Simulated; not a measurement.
# O8Cr2Hg2, r2SCAN: a self-consistent calculation at fixed positions

Program: an electronic-structure code (development build), plane waves with its own PAW datasets. The cell is a known structure type with other elements put in, at an estimated volume. It was generated, and needn't be a real material.

## Input

Lengths are in Å, energies in eV and positions fractional. Keys for the starting density, mixing and convergence are left out.

```yaml
crystal:
  lattice:
    - [0.0, 5.90836431, 0.0]
    - [5.50438992, -2.95418265, 0.0]
    - [1.90591815, 0.0, -4.65404497]
  atoms:
    - { symbol: O, position: [0.1888, 0.1964, 0.968] }
    - { symbol: O, position: [0.9924, 0.8036, 0.532] }
    - { symbol: O, position: [0.8112, 0.8036, 0.032] }
    - { symbol: O, position: [0.0076, 0.1964, 0.468] }
    - { symbol: O, position: [0.4782, 0.2282, 0.5312] }
    - { symbol: O, position: [0.25, 0.7718, 0.9688] }
    - { symbol: O, position: [0.5218, 0.7718, 0.4688] }
    - { symbol: O, position: [0.75, 0.2282, 0.0312] }
    - { symbol: Cr, position: [0.18801, 0.0, 0.75] }
    - { symbol: Cr, position: [0.81199, 0.0, 0.25] }
    - { symbol: Hg, position: [0.5, 0.5, 0.0] }
    - { symbol: Hg, position: [0.0, 0.5, 0.5] }
kpoints:
  mp_grid: { grid: [4, 4, 4], shift: [0.0, 0.0, 0.0] }
magnetization:
  spin_polarized: false
scf:
  occupations: { method: cold, width: 0.0994 }
  lower_state_search: "off"
hamiltonian:
  pseudopotentials: { kind: paw }
  xc: r2scan
basis:
  ecutwfc: 500
```

## Result

- Free energy: -38963.0397 eV per cell, -3246.9200 eV per atom (its zero depends on the PAW datasets)
- Energy extrapolated to zero smearing: -38963.0397 eV per cell
- Valence electrons: 116
- k-points at the start of the run: 24
- Spin: not polarised

Electrons near each atom are the smooth valence density's integral over a sphere (radii in Å: O 0.95, Cr 1.40, Hg 1.40). The spheres may overlap, only waves up to 11 Å⁻¹ are summed, and the values aren't ionic charges.

| Atom | Electrons |
|---|---|
| O 1 | 5.70 |
| O 2 | 5.70 |
| O 3 | 5.70 |
| O 4 | 5.70 |
| O 5 | 5.59 |
| O 6 | 5.59 |
| O 7 | 5.59 |
| O 8 | 5.59 |
| Cr 9 | 15.24 |
| Cr 10 | 15.24 |
| Hg 11 | 18.73 |
| Hg 12 | 18.73 |

Long-wave Fourier components of the smooth valence density, as its integral over the cell times exp(-iG·r), in electrons:

| h k l | d, Å | Re | Im |
|---|---|---|---|
| 1 0 0 | 5.111 | 13.0 | 0.00 |
| 1 -1 0 | 5.111 | 13.0 | 0.00 |
| 0 1 0 | 5.094 | 0.36 | 0.00 |
| 1 0 1 | 3.822 | -2.46 | 0.00 |
| 1 -1 -1 | 3.822 | 2.46 | 0.00 |
| 1 -1 1 | 3.155 | 43.6 | 0.00 |
| 1 0 -1 | 3.155 | -43.6 | 0.00 |
| 1 1 1 | 2.967 | 41.4 | 0.00 |
| 1 -2 -1 | 2.967 | -41.4 | 0.00 |
| 2 -1 0 | 2.954 | -32.6 | 0.00 |
| 1 -2 0 | 2.944 | 8.90 | 0.00 |
| 1 1 0 | 2.944 | 8.90 | 0.00 |
| 2 0 0 | 2.555 | 11.8 | 0.00 |
| 2 -2 0 | 2.555 | 11.8 | 0.00 |

This state isn't known to be the ground state.
